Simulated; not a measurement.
# Rb2SeBr6, PBE: a self-consistent calculation at fixed positions

Program: an electronic-structure code (development build), plane waves with its own PAW datasets. The cell is a known structure type with other elements put in, at an estimated volume. It was generated, and needn't be a real material.

## Input

Lengths are in Å, energies in eV and positions fractional. Keys for the starting density, mixing and convergence are left out.

```yaml
crystal:
  lattice:
    - [0.0, 5.281223, 5.281223]
    - [5.281223, 0.0, 5.281223]
    - [5.281223, 5.281223, 0.0]
  atoms:
    - { symbol: Rb, position: [0.25, 0.25, 0.25] }
    - { symbol: Rb, position: [0.75, 0.75, 0.75] }
    - { symbol: Se, position: [0.0, 0.0, 0.0] }
    - { symbol: Br, position: [0.755, 0.245, 0.245] }
    - { symbol: Br, position: [0.245, 0.755, 0.245] }
    - { symbol: Br, position: [0.245, 0.755, 0.755] }
    - { symbol: Br, position: [0.755, 0.245, 0.755] }
    - { symbol: Br, position: [0.245, 0.245, 0.755] }
    - { symbol: Br, position: [0.755, 0.755, 0.245] }
kpoints:
  mp_grid: { grid: [3, 3, 3], shift: [0.0, 0.0, 0.0] }
magnetization:
  spin_polarized: false
scf:
  occupations: { method: fermi_dirac }
  lower_state_search: "off"
hamiltonian:
  pseudopotentials: { kind: paw }
  xc: pbe
basis:
  ecutwfc: 420
```

## Result

- Free energy: -28711.1725 eV per cell, -3190.1303 eV per atom (its zero depends on the PAW datasets)
- Energy extrapolated to zero smearing: -28711.1724 eV per cell
- Valence electrons: 76
- k-points at the start of the run: 4
- Spin: not polarised

Electrons near each atom are the smooth valence density's integral over a sphere (radii in Å: Rb 1.40, Se 1.40, Br 1.40). The spheres may overlap, only waves up to 11 Å⁻¹ are summed, and the values aren't ionic charges.

| Atom | Electrons |
|---|---|
| Rb 1 | 7.42 |
| Rb 2 | 7.42 |
| Se 3 | 14.73 |
| Br 4 | 6.04 |
| Br 5 | 6.04 |
| Br 6 | 6.04 |
| Br 7 | 6.04 |
| Br 8 | 6.04 |
| Br 9 | 6.04 |

Long-wave Fourier components of the smooth valence density, as its integral over the cell times exp(-iG·r), in electrons:

| h k l | d, Å | Re | Im |
|---|---|---|---|
| 0 0 1 | 6.098 | 15.2 | 0.00 |
| 0 1 0 | 6.098 | 15.2 | 0.00 |
| 1 0 0 | 6.098 | 15.2 | 0.00 |
| 1 1 1 | 6.098 | 15.2 | 0.00 |
| 0 1 1 | 5.281 | 10.8 | 0.00 |
| 1 0 1 | 5.281 | 10.8 | 0.00 |
| 1 1 0 | 5.281 | 10.8 | 0.00 |
| 0 1 -1 | 3.734 | 14.4 | 0.00 |
| 1 0 -1 | 3.734 | 14.4 | 0.00 |
| 1 1 2 | 3.734 | 14.4 | 0.00 |
| 1 2 1 | 3.734 | 14.4 | 0.00 |
| 1 -1 0 | 3.734 | 14.4 | 0.00 |
| 2 1 1 | 3.734 | 14.4 | 0.00 |
| 0 1 2 | 3.185 | 10.9 | 0.00 |

This state isn't known to be the ground state.
